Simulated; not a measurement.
# Ba2Cu2Bi2, a composed functional: a self-consistent calculation at fixed positions

Program: an electronic-structure code (development build), plane waves with its own PAW datasets. The cell is a known structure type with other elements put in, at an estimated volume. It was generated, and needn't be a real material.

## Input

Lengths are in Å, energies in eV and positions fractional. Keys for the starting density, mixing and convergence are left out.

```yaml
crystal:
  lattice:
    - [4.81803101, 0.0, 0.0]
    - [-2.40901501, 4.17253955, 0.0]
    - [0.0, 0.0, 8.89565796]
  atoms:
    - { symbol: Ba, position: [0.0, 0.0, 0.0], spin: 0.0 }
    - { symbol: Ba, position: [0.0, 0.0, 0.5], spin: 0.0 }
    - { symbol: Cu, position: [0.3333, 0.6667, 0.25], spin: 1.0 }
    - { symbol: Cu, position: [0.6666, 0.3333, 0.75], spin: 1.0 }
    - { symbol: Bi, position: [0.3333, 0.6667, 0.75], spin: 0.0 }
    - { symbol: Bi, position: [0.6666, 0.3333, 0.25], spin: 0.0 }
kpoints:
  mp_grid: { grid: [3, 3, 1], shift: [0, 0, 0] }
magnetization:
  spin_polarized: true
scf:
  occupations: { method: fermi_dirac }
hamiltonian:
  pseudopotentials: { kind: paw }
  xc:
    exchange: pbe
    correlation: pbe
    exx: { coeff: 0.197, omega: 0.33 }
basis:
  ecutwfc: 420
```

## Result

The hybrid ran on the mesh above. Its free energy and density were then corrected to a 4×4×2 mesh, by adding the change that a PBE run showed between the two meshes.

- Free energy: -49958.0373 eV per cell, -8326.3396 eV per atom (its zero depends on the PAW datasets)
- Valence electrons: 88
- k-points at the start of the run: 4
- Spin: collinear, with every site's spin moment under 0.01 μB

Electrons near each atom are the smooth valence density's integral over a sphere (radii in Å: Ba 1.40, Cu 1.40, Bi 1.40). The spheres may overlap, only waves up to 11 Å⁻¹ are summed, and the values aren't ionic charges.

| Atom | Electrons |
|---|---|
| Ba 1 | 7.40 |
| Ba 2 | 7.40 |
| Cu 3 | 18.35 |
| Cu 4 | 18.35 |
| Bi 5 | 13.07 |
| Bi 6 | 13.07 |

Long-wave Fourier components of the smooth valence density, as the integral over the cell of the density times exp(-iG·r), in electrons:

| h k l | d, Å | Re | Im |
|---|---|---|---|
| 0 0 2 | 4.448 | -43.8 | 0.00 |
| 0 1 0 | 4.173 | -16.2 | 0.00 |
| 1 -1 0 | 4.173 | -16.2 | -0.01 |
| 1 0 0 | 4.173 | -16.2 | -0.01 |
| 0 1 1 | 3.778 | 10.5 | 0.00 |
| 0 1 -1 | 3.778 | -10.5 | 0.00 |
| 1 -1 1 | 3.778 | 10.5 | 0.00 |
| 1 -1 -1 | 3.778 | -10.5 | 0.00 |
| 1 0 1 | 3.778 | -10.5 | 0.00 |
| 1 0 -1 | 3.778 | 10.5 | 0.00 |
| 0 1 2 | 3.043 | 29.7 | 0.00 |
| 0 1 -2 | 3.043 | 29.7 | 0.00 |
| 1 0 2 | 3.043 | 29.8 | 0.01 |
| 1 0 -2 | 3.043 | 29.8 | 0.01 |

This state isn't known to be the ground state.
